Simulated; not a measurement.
# SbAg3, a composed functional: a self-consistent calculation at fixed positions

Program: an electronic-structure code (development build), plane waves with its own PAW datasets. The cell is a slab in vacuum. It was generated, and needn't be a real material.

## Input

Lengths are in Å, energies in eV and positions fractional. Keys for the starting density, mixing and convergence are left out.

```yaml
crystal:
  lattice:
    - [6.15801, 0.0, 0.0]
    - [-0.052989, 4.936759, 0.0]
    - [0.0, 0.0, 18.8022451]
  atoms:
    - { symbol: Sb, position: [0.1994, 0.97549, 0.54792633] }
    - { symbol: Ag, position: [0.700611, 0.01934, 0.53848578] }
    - { symbol: Ag, position: [0.697673, 0.498862, 0.45561196] }
    - { symbol: Ag, position: [0.226449, 0.508901, 0.45207367] }
kpoints:
  mp_grid: { grid: [3, 4, 1], shift: [0.0, 0.5, 0.0] }
magnetization:
  spin_polarized: false
scf:
  occupations: { method: fermi_dirac }
  lower_state_search: "off"
hamiltonian:
  pseudopotentials: { kind: paw }
  xc:
    exchange: { pbe: { weight: 1.0, kappa: 1.152, mu: 0.1056 } }
    correlation: pbe
efield:
  axis: 3
  dipole_correction: true
basis:
  ecutwfc: 420
```

## Result

- Free energy: -28876.3743 eV per cell, -7219.0936 eV per atom (its zero depends on the PAW datasets)
- Energy extrapolated to zero smearing: -28876.3035 eV per cell
- Valence electrons: 72
- k-points at the start of the run: 6
- Spin: not polarised

Electrons near each atom are the smooth valence density's integral over a sphere (radii in Å: Sb 1.40, Ag 1.40). The spheres may overlap, only waves up to 11 Å⁻¹ are summed, and the values aren't ionic charges.

| Atom | Electrons |
|---|---|
| Sb 1 | 12.84 |
| Ag 2 | 17.83 |
| Ag 3 | 17.83 |
| Ag 4 | 17.84 |

Long-wave Fourier components of the smooth valence density, as its integral over the cell times exp(-iG·r), in electrons:

| h k l | d, Å | Re | Im |
|---|---|---|---|
| 0 0 1 | 18.802 | -68.3 | -1.84 |
| 0 0 2 | 9.401 | 58.0 | 3.47 |
| 0 0 3 | 6.267 | -43.0 | -4.65 |
| 1 0 0 | 6.158 | -4.17 | 3.21 |
| 1 0 1 | 5.852 | 3.26 | -2.73 |
| 1 0 -1 | 5.852 | 4.88 | -4.15 |
| 1 0 2 | 5.151 | -2.13 | 2.77 |
| 1 0 -2 | 5.151 | -5.43 | 5.30 |
| 0 1 0 | 4.937 | -4.31 | 0.67 |
| 0 1 1 | 4.775 | 4.15 | 15.7 |
| 0 1 -1 | 4.775 | 3.81 | -16.8 |
| 0 0 4 | 4.701 | 26.1 | 5.17 |
| 1 0 3 | 4.392 | 0.81 | -3.15 |
| 1 0 -3 | 4.392 | 5.78 | -6.29 |

This state isn't known to be the ground state.
